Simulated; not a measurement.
# Tl4O2, RPBE: a self-consistent calculation at fixed positions

Program: an electronic-structure code (development build), plane waves with its own PAW datasets. The cell is strained, with displaced atoms. It was generated, and needn't be a real material.

## Input

Lengths are in Å, energies in eV and positions fractional. Keys for the starting density, mixing and convergence are left out.

```yaml
crystal:
  lattice:
    - [1.815012, 3.098084, 0.002749]
    - [-1.842988, 3.114236, -0.004499]
    - [0.035327, -2.074399, 13.247361]
  atoms:
    - { symbol: Tl, position: [0.323932, 0.312988, 0.87427] }
    - { symbol: Tl, position: [0.706305, 0.706225, 0.134878] }
    - { symbol: Tl, position: [0.169936, 0.091967, 0.357928] }
    - { symbol: Tl, position: [0.915032, 0.817378, 0.627706] }
    - { symbol: O, position: [0.437766, 0.441287, 0.262138] }
    - { symbol: O, position: [0.580523, 0.597906, 0.738973] }
kpoints:
  mp_grid: { grid: [6, 6, 2], shift: [0.0, 0.5, 0.0] }
magnetization:
  spin_polarized: false
scf:
  occupations: { method: fermi_dirac }
  lower_state_search: "off"
hamiltonian:
  pseudopotentials: { kind: paw }
  xc: rpbe
basis:
  ecutwfc: 420
```

## Result

- Free energy: -46973.0306 eV per cell, -7828.8384 eV per atom (its zero depends on the PAW datasets)
- Energy extrapolated to zero smearing: -46973.0250 eV per cell
- Valence electrons: 64
- k-points at the start of the run: 36
- Spin: not polarised

Electrons near each atom are the smooth valence density's integral over a sphere (radii in Å: Tl 1.40, O 0.95). The spheres may overlap, only waves up to 11 Å⁻¹ are summed, and the values aren't ionic charges.

| Atom | Electrons |
|---|---|
| Tl 1 | 11.15 |
| Tl 2 | 11.18 |
| Tl 3 | 11.25 |
| Tl 4 | 11.19 |
| O 5 | 5.53 |
| O 6 | 5.48 |

Long-wave Fourier components of the smooth valence density, as its integral over the cell times exp(-iG·r), in electrons:

| h k l | d, Å | Re | Im |
|---|---|---|---|
| 0 0 1 | 13.247 | -0.37 | -1.22 |
| 0 0 2 | 6.623 | -15.5 | -0.07 |
| 0 0 3 | 4.416 | 3.22 | 3.25 |
| 0 0 4 | 3.312 | -20.3 | -1.05 |
| 0 1 0 | 3.154 | -3.86 | 3.96 |
| 1 0 0 | 3.131 | -3.85 | -1.68 |
| 0 1 -1 | 3.127 | -6.37 | 0.28 |
| 1 0 -1 | 3.100 | -7.67 | 0.32 |
| 1 1 -1 | 3.097 | 3.13 | 1.15 |
| 1 1 0 | 3.069 | -6.71 | 0.68 |
| 0 1 1 | 3.012 | -10.5 | -4.58 |
| 1 0 1 | 2.997 | -11.0 | 2.49 |
| 1 1 -2 | 2.965 | -8.11 | 0.79 |
| 0 1 -2 | 2.944 | -16.5 | -2.94 |

This state isn't known to be the ground state.
